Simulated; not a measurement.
# Bi4Cl4S4, a composed functional: a self-consistent calculation at fixed positions

Program: an electronic-structure code (development build), plane waves with its own PAW datasets. The cell is a slab in vacuum. It was generated, and needn't be a real material.

## Input

Lengths are in Å, energies in eV and positions fractional. Keys for the starting density, mixing and convergence are left out.

```yaml
crystal:
  lattice:
    - [7.727861, 0.0, 0.0]
    - [-0.057463, -3.818052, 0.0]
    - [0.0, 0.0, 25.65397156]
  atoms:
    - { symbol: Bi, position: [0.161144, 0.403387, 0.52623477] }
    - { symbol: Bi, position: [0.852868, 0.670821, 0.41928331] }
    - { symbol: Bi, position: [0.582118, 0.443575, 0.60278116] }
    - { symbol: Bi, position: [0.372609, 0.778841, 0.33133271] }
    - { symbol: Cl, position: [0.512531, 0.230935, 0.38259083] }
    - { symbol: Cl, position: [0.433431, 0.813201, 0.55110024] }
    - { symbol: Cl, position: [0.98843, 0.26141, 0.34841131] }
    - { symbol: Cl, position: [0.960685, 0.76553, 0.5623666] }
    - { symbol: S, position: [0.715801, 0.264926, 0.47996099] }
    - { symbol: S, position: [0.226696, 0.774271, 0.43956029] }
    - { symbol: S, position: [0.273466, 0.231933, 0.63162054] }
    - { symbol: S, position: [0.728315, 0.754854, 0.66866729] }
kpoints:
  mp_grid: { grid: [3, 5, 1], shift: [0.5, 0.5, 0.0] }
magnetization:
  spin_polarized: false
scf:
  occupations: { method: methfessel_paxton, width: 0.017 }
  lower_state_search: "off"
hamiltonian:
  pseudopotentials: { kind: paw }
  xc: { exchange: b88, correlation: pbe }
efield:
  axis: 3
  dipole_correction: true
basis:
  ecutwfc: 420
```

## Result

- Free energy: -57717.5949 eV per cell, -4809.7996 eV per atom (its zero depends on the PAW datasets)
- Energy extrapolated to zero smearing: -57717.5949 eV per cell
- Valence electrons: 112
- k-points at the start of the run: 8
- Spin: not polarised

Electrons near each atom are the smooth valence density's integral over a sphere (radii in Å: Bi 1.40, Cl 1.28, S 1.32). The spheres may overlap, only waves up to 11 Å⁻¹ are summed, and the values aren't ionic charges.

| Atom | Electrons |
|---|---|
| Bi 1 | 12.79 |
| Bi 2 | 12.72 |
| Bi 3 | 13.01 |
| Bi 4 | 12.72 |
| Cl 5 | 6.25 |
| Cl 6 | 6.43 |
| Cl 7 | 6.20 |
| Cl 8 | 6.32 |
| S 9 | 5.27 |
| S 10 | 5.15 |
| S 11 | 5.09 |
| S 12 | 5.18 |

Long-wave Fourier components of the smooth valence density, as the integral over the cell of the density times exp(-iG·r), in electrons:

| h k l | d, Å | Re | Im |
|---|---|---|---|
| 0 0 1 | 25.654 | -87.1 | -7.59 |
| 0 0 2 | 12.827 | 32.4 | 5.10 |
| 0 0 3 | 8.551 | 12.2 | 6.30 |
| 1 0 0 | 7.727 | -7.07 | -3.67 |
| 1 0 1 | 7.399 | -4.39 | -1.19 |
| 1 0 -1 | 7.399 | 8.06 | 5.80 |
| 1 0 2 | 6.619 | 10.9 | 7.54 |
| 1 0 -2 | 6.619 | 7.01 | -8.41 |
| 0 0 4 | 6.413 | -23.6 | -15.8 |
| 1 0 3 | 5.733 | -4.86 | -9.13 |
| 1 0 -3 | 5.733 | -26.4 | 13.2 |
| 0 0 5 | 5.131 | 11.1 | 14.8 |
| 1 0 4 | 4.935 | -6.32 | 1.39 |
| 1 0 -4 | 4.935 | 33.1 | -17.2 |

This state isn't known to be the ground state.
